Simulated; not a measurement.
# SrP2Cd2, a composed functional: a self-consistent calculation at fixed positions

Program: an electronic-structure code (development build), plane waves with its own PAW datasets. The cell is a known structure type with other elements put in, at an estimated volume, with no exact symmetry. It was generated, and needn't be a real material.

## Input

Lengths are in Å, energies in eV and positions fractional. Keys for the starting density, mixing and convergence are left out.

```yaml
crystal:
  lattice:
    - [0.00076491, 4.53077903, -0.00366222]
    - [4.52321656, 0.00076491, 0.00285049]
    - [2.25835591, 2.27044212, -5.76682904]
  atoms:
    - { symbol: Sr, position: [0.966965, 0.018681, 0.036542] }
    - { symbol: P, position: [0.376501, 0.373461, 0.257032] }
    - { symbol: P, position: [0.614407, 0.623046, 0.810352] }
    - { symbol: Cd, position: [0.745991, 0.167708, 0.50372] }
    - { symbol: Cd, position: [0.231836, 0.723837, 0.471786] }
kpoints:
  mp_grid: { grid: [4, 4, 3], shift: [0.5, 0.5, 0.5] }
magnetization:
  spin_polarized: false
scf:
  occupations: { method: fermi_dirac, width: 0.0651 }
  lower_state_search: "off"
hamiltonian:
  pseudopotentials: { kind: paw }
  xc: { exchange: r2scan, correlation: pbe }
basis:
  ecutwfc: 500
```

## Result

- Free energy: -21610.3158 eV per cell, -4322.0632 eV per atom (its zero depends on the PAW datasets)
- Energy extrapolated to zero smearing: -21610.3067 eV per cell
- Valence electrons: 60
- k-points at the start of the run: 24
- Spin: not polarised

Electrons near each atom are the smooth valence density's integral over a sphere (radii in Å: Sr 1.40, P 1.39, Cd 1.40). The spheres may overlap, only waves up to 11 Å⁻¹ are summed, and the values aren't ionic charges.

| Atom | Electrons |
|---|---|
| Sr 1 | 7.98 |
| P 2 | 4.58 |
| P 3 | 4.40 |
| Cd 4 | 18.80 |
| Cd 5 | 18.81 |

Long-wave Fourier components of the smooth valence density, as its integral over the cell times exp(-iG·r), in electrons:

| h k l | d, Å | Re | Im |
|---|---|---|---|
| 0 0 1 | 5.766 | -26.4 | -4.65 |
| 1 0 1 | 4.219 | -3.08 | 0.05 |
| 1 0 0 | 4.215 | 3.09 | 1.33 |
| 0 1 0 | 4.213 | 7.23 | 1.13 |
| 0 1 1 | 4.209 | -1.23 | -2.20 |
| 1 1 1 | 3.202 | -15.9 | -14.5 |
| 1 -1 0 | 3.200 | -17.6 | 9.00 |
| 1 0 2 | 2.934 | 12.1 | -0.29 |
| 0 1 -1 | 2.931 | -0.59 | -0.93 |
| 1 0 -1 | 2.929 | 7.37 | 2.33 |
| 0 1 2 | 2.927 | 4.55 | -3.33 |
| 0 0 2 | 2.883 | 26.4 | 3.42 |
| 1 -1 1 | 2.801 | 28.4 | -4.41 |
| 1 1 2 | 2.799 | 26.2 | 11.8 |

This state isn't known to be the ground state.
